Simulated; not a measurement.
# VC, a composed functional: a self-consistent calculation at fixed positions

Program: an electronic-structure code (development build), plane waves with its own PAW datasets. The cell is a known structure type with other elements put in, at an estimated volume. It was generated, and needn't be a real material.

## Input

Lengths are in Å, energies in eV and positions fractional. Keys for the starting density, mixing and convergence are left out.

```yaml
crystal:
  lattice:
    - [0.0, 2.103499, 2.103499]
    - [2.103499, 0.0, 2.103499]
    - [2.103499, 2.103499, 0.0]
  atoms:
    - { symbol: V, position: [0.0, 0.0, 0.0] }
    - { symbol: C, position: [0.5, 0.5, 0.5] }
kpoints:
  mp_grid: { grid: [5, 5, 5], shift: [0, 0, 0] }
magnetization:
  spin_polarized: false
scf:
  occupations: { method: fermi_dirac, width: 0.0671 }
hamiltonian:
  pseudopotentials: { kind: paw }
  xc:
    exchange: pbe
    correlation: pbe
    exx: [{ coeff: 0.267, omega: 1.082 }, { coeff: 0.121 }]
basis:
  ecutwfc: 420
```

## Result

The hybrid ran on the mesh above. Its free energy and density were then corrected to a 7×7×7 mesh, by adding the change that a PBE run showed between the two meshes.

- Free energy: -3163.2207 eV per cell, -1581.6104 eV per atom (its zero depends on the PAW datasets)
- Valence electrons: 17
- k-points at the start of the run: 10
- Spin: not polarised

Electrons near each atom are the smooth valence density's integral over a sphere (radii in Å: V 1.40, C 1.06). The spheres may overlap, only waves up to 11 Å⁻¹ are summed, and the values aren't ionic charges.

| Atom | Electrons |
|---|---|
| V 1 | 12.91 |
| C 2 | 3.97 |

Long-wave Fourier components of the smooth valence density, as its integral over the cell times exp(-iG·r), in electrons:

| h k l | d, Å | Re | Im |
|---|---|---|---|
| 0 0 1 | 2.429 | 5.12 | 0.00 |
| 0 1 0 | 2.429 | 5.12 | 0.00 |
| 1 0 0 | 2.429 | 5.12 | 0.00 |
| 1 1 1 | 2.429 | 5.12 | 0.00 |
| 0 1 1 | 2.103 | 7.30 | 0.00 |
| 1 0 1 | 2.103 | 7.30 | 0.00 |
| 1 1 0 | 2.103 | 7.30 | 0.00 |
| 0 1 -1 | 1.487 | 4.04 | 0.00 |
| 1 0 -1 | 1.487 | 4.04 | 0.00 |
| 1 1 2 | 1.487 | 4.04 | 0.00 |
| 1 2 1 | 1.487 | 4.04 | 0.00 |
| 1 -1 0 | 1.487 | 4.04 | 0.00 |
| 2 1 1 | 1.487 | 4.04 | 0.00 |
| 0 1 2 | 1.268 | 2.44 | 0.00 |

This state isn't known to be the ground state.
